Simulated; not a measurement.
# LaGe2, HSE06: a self-consistent calculation at fixed positions

Program: an electronic-structure code (development build), plane waves with its own PAW datasets. The cell is a known structure type with other elements put in, at an estimated volume. It was generated, and needn't be a real material.

## Input

Lengths are in Å, energies in eV and positions fractional. Keys for the starting density, mixing and convergence are left out.

```yaml
crystal:
  lattice:
    - [2.011093, 3.483315, 0.0]
    - [-2.011093, 3.483315, 0.0]
    - [0.0, 0.0, 4.494633]
  atoms:
    - { symbol: La, position: [0.0, 0.0, 0.0] }
    - { symbol: Ge, position: [0.3333, 0.3334, 0.5] }
    - { symbol: Ge, position: [0.6666, 0.6667, 0.5] }
kpoints:
  mp_grid: { grid: [3, 3, 3], shift: [0, 0, 0] }
magnetization:
  spin_polarized: false
scf:
  occupations: { method: cold, width: 0.2353 }
hamiltonian:
  pseudopotentials: { kind: paw }
  xc: hse06
basis:
  ecutwfc: 420
```

## Result

The hybrid ran on the mesh above. Its free energy and density were then corrected to a 5×5×4 mesh, by adding the change that a PBE run showed between the two meshes.

- Free energy: -14847.8037 eV per cell, -4949.2679 eV per atom (its zero depends on the PAW datasets)
- Valence electrons: 39
- k-points at the start of the run: 8
- Spin: not polarised

Electrons near each atom are the smooth valence density's integral over a sphere (radii in Å: La 1.40, Ge 1.40). The spheres may overlap, only waves up to 11 Å⁻¹ are summed, and the values aren't ionic charges.

| Atom | Electrons |
|---|---|
| La 1 | 8.28 |
| Ge 2 | 13.39 |
| Ge 3 | 13.39 |

Long-wave Fourier components of the smooth valence density, as its integral over the cell times exp(-iG·r), in electrons:

| h k l | d, Å | Re | Im |
|---|---|---|---|
| 0 0 1 | 4.495 | -16.5 | 0.00 |
| 0 1 0 | 3.483 | -5.52 | 0.00 |
| 1 0 0 | 3.483 | -5.52 | 0.00 |
| 1 1 0 | 3.483 | -5.52 | 0.00 |
| 0 1 1 | 2.753 | 12.5 | 0.00 |
| 0 1 -1 | 2.753 | 12.5 | 0.00 |
| 1 0 1 | 2.753 | 12.5 | 0.00 |
| 1 0 -1 | 2.753 | 12.5 | 0.00 |
| 1 1 1 | 2.753 | 12.5 | 0.00 |
| 1 1 -1 | 2.753 | 12.5 | 0.00 |
| 0 0 2 | 2.247 | 17.9 | 0.00 |
| 1 -1 0 | 2.011 | 16.1 | 0.01 |
| 1 2 0 | 2.011 | 16.1 | 0.00 |
| 2 1 0 | 2.011 | 16.1 | 0.00 |

This state isn't known to be the ground state.
